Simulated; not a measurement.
# S4Zn3Mn, PBE: a self-consistent calculation at fixed positions

Program: an electronic-structure code (development build), plane waves with its own PAW datasets. The cell is a known structure type with other elements put in, then strained and with its atoms displaced. It was generated, and needn't be a real material.

## Input

Lengths are in Å, energies in eV and positions fractional. Keys for the starting density, mixing and convergence are left out.

```yaml
crystal:
  lattice:
    - [-3.653259, 3.461143, 3.632055]
    - [3.557169, -3.420792, 3.495613]
    - [3.6468, 3.414334, -3.591704]
  atoms:
    - { symbol: S, position: [0.330768, 0.358894, 0.336517] }
    - { symbol: S, position: [0.605649, 0.018931, 0.993247] }
    - { symbol: S, position: [0.978869, 0.990245, 0.631677] }
    - { symbol: S, position: [0.991373, 0.626651, 0.983489] }
    - { symbol: Zn, position: [0.064788, 0.525776, 0.538449] }
    - { symbol: Zn, position: [0.506473, 0.009196, 0.513847] }
    - { symbol: Zn, position: [0.499767, 0.511543, 0.026314] }
    - { symbol: Mn, position: [0.990099, 0.017195, 0.040486], spin: 4.5 }
kpoints:
  mp_grid: { grid: [4, 4, 4], shift: [0.0, 0.0, 0.0] }
magnetization:
  spin_polarized: true
scf:
  occupations: { method: methfessel_paxton, width: 0.0144 }
hamiltonian:
  pseudopotentials: { kind: paw }
  xc: pbe
basis:
  ecutwfc: 420
```

## Result

- Free energy: -17463.5534 eV per cell, -2182.9442 eV per atom (its zero depends on the PAW datasets)
- Energy extrapolated to zero smearing: -17463.5534 eV per cell
- Valence electrons: 75
- k-points at the start of the run: 36
- Spin: collinear
- Total spin moment of the cell: about 3.7 μB

Electrons near each atom are the smooth valence density's integral over a sphere (radii in Å: S 1.32, Zn 1.40, Mn 1.40). The spheres may overlap, only waves up to 11 Å⁻¹ are summed, and the values aren't ionic charges. The spin moments are the program's own, from other spheres that don't overlap.

| Atom | Electrons | Spin moment, μB |
|---|---|---|
| S 1 | 5.42 | -0.02 |
| S 2 | 5.17 | 0.01 |
| S 3 | 5.10 | -0.01 |
| S 4 | 5.15 | 0.00 |
| Zn 5 | 10.73 | 0.04 |
| Zn 6 | 10.70 | 0.06 |
| Zn 7 | 10.72 | 0.02 |
| Mn 8 | 14.78 | 2.79 |

Long-wave Fourier components of the smooth valence density, as its integral over the cell times exp(-iG·r), in electrons:

| h k l | d, Å | Re | Im |
|---|---|---|---|
| 1 0 -1 | 5.135 | 5.26 | 3.63 |
| 0 1 0 | 4.999 | 5.63 | -0.09 |
| 1 -1 0 | 4.977 | 4.79 | 5.30 |
| 1 0 0 | 4.976 | 5.00 | -3.16 |
| 0 0 1 | 4.969 | 6.02 | -1.41 |
| 0 1 -1 | 4.919 | 5.67 | 0.11 |
| 1 -1 -1 | 3.601 | 27.7 | 7.23 |
| 1 1 -1 | 3.563 | 29.5 | -0.43 |
| 1 -1 1 | 3.438 | 28.6 | -8.45 |
| 2 -1 -1 | 2.945 | 0.50 | -6.89 |
| 2 0 -1 | 2.934 | 3.13 | 2.66 |
| 1 0 -2 | 2.930 | -0.48 | 8.22 |
| 1 1 -2 | 2.909 | -0.58 | 12.7 |
| 0 1 1 | 2.890 | -1.18 | 1.63 |

This state isn't known to be the ground state.
